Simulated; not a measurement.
# Sb3Ag9, a composed functional: a self-consistent calculation at fixed positions

Program: an electronic-structure code (development build), plane waves with its own PAW datasets. The cell is a slab in vacuum. It was generated, and needn't be a real material.

## Input

Lengths are in Å, energies in eV and positions fractional. Keys for the starting density, mixing and convergence are left out.

```yaml
crystal:
  lattice:
    - [4.948397, 0.0, 0.0]
    - [-0.006452, 5.338273, 0.0]
    - [0.0, 0.0, 24.89034345]
  atoms:
    - { symbol: Sb, position: [0.990697, 0.975458, 0.34212412] }
    - { symbol: Sb, position: [0.012999, 0.975005, 0.47024442] }
    - { symbol: Sb, position: [0.003248, 0.961249, 0.59610596] }
    - { symbol: Ag, position: [0.989544, 0.489994, 0.40358335] }
    - { symbol: Ag, position: [0.994809, 0.507861, 0.52964422] }
    - { symbol: Ag, position: [0.013059, 0.4847, 0.6585021] }
    - { symbol: Ag, position: [0.492579, 0.658518, 0.3414979] }
    - { symbol: Ag, position: [0.468378, 0.636276, 0.4703469] }
    - { symbol: Ag, position: [0.503626, 0.638645, 0.59633434] }
    - { symbol: Ag, position: [0.490072, 0.15386, 0.40604466] }
    - { symbol: Ag, position: [0.524853, 0.181631, 0.53431586] }
    - { symbol: Ag, position: [0.516688, 0.185086, 0.65354317] }
kpoints:
  mp_grid: { grid: [4, 4, 1], shift: [0.5, 0.5, 0.0] }
magnetization:
  spin_polarized: false
scf:
  occupations: { method: fermi_dirac }
  lower_state_search: "off"
hamiltonian:
  pseudopotentials: { kind: paw }
  xc:
    exchange: { pbe: { weight: 1.0, kappa: 1.289, mu: 0.2226 } }
    correlation: pbesol
efield:
  axis: 3
  dipole_correction: true
basis:
  ecutwfc: 420
```

## Result

- Free energy: -87981.2049 eV per cell, -7331.7671 eV per atom (its zero depends on the PAW datasets)
- Energy extrapolated to zero smearing: -87981.1166 eV per cell
- Valence electrons: 216
- k-points at the start of the run: 8
- Spin: not polarised

Electrons near each atom are the smooth valence density's integral over a sphere (radii in Å: Sb 1.40, Ag 1.40). The spheres may overlap, only waves up to 11 Å⁻¹ are summed, and the values aren't ionic charges.

| Atom | Electrons |
|---|---|
| Sb 1 | 12.97 |
| Sb 2 | 13.03 |
| Sb 3 | 13.02 |
| Ag 4 | 17.96 |
| Ag 5 | 18.01 |
| Ag 6 | 17.92 |
| Ag 7 | 17.90 |
| Ag 8 | 17.99 |
| Ag 9 | 17.99 |
| Ag 10 | 17.95 |
| Ag 11 | 17.98 |
| Ag 12 | 17.93 |

Long-wave Fourier components of the smooth valence density, as its integral over the cell times exp(-iG·r), in electrons:

| h k l | d, Å | Re | Im |
|---|---|---|---|
| 0 0 1 | 24.890 | -168 | 2.27 |
| 0 0 2 | 12.445 | 62.4 | -2.94 |
| 0 0 3 | 8.297 | 25.6 | 1.43 |
| 0 0 4 | 6.223 | -46.3 | 0.93 |
| 0 1 0 | 5.338 | -20.7 | 0.17 |
| 0 1 1 | 5.220 | 31.8 | -8.03 |
| 0 1 -1 | 5.220 | 0.62 | 7.96 |
| 0 0 5 | 4.978 | 12.6 | -1.40 |
| 1 0 0 | 4.948 | -11.9 | -0.64 |
| 0 1 2 | 4.906 | -19.2 | 7.33 |
| 0 1 -2 | 4.906 | 6.42 | -7.24 |
| 1 0 1 | 4.853 | 7.97 | 2.27 |
| 1 0 -1 | 4.853 | 11.5 | -0.74 |
| 1 0 2 | 4.598 | -1.02 | -1.04 |

This state isn't known to be the ground state.
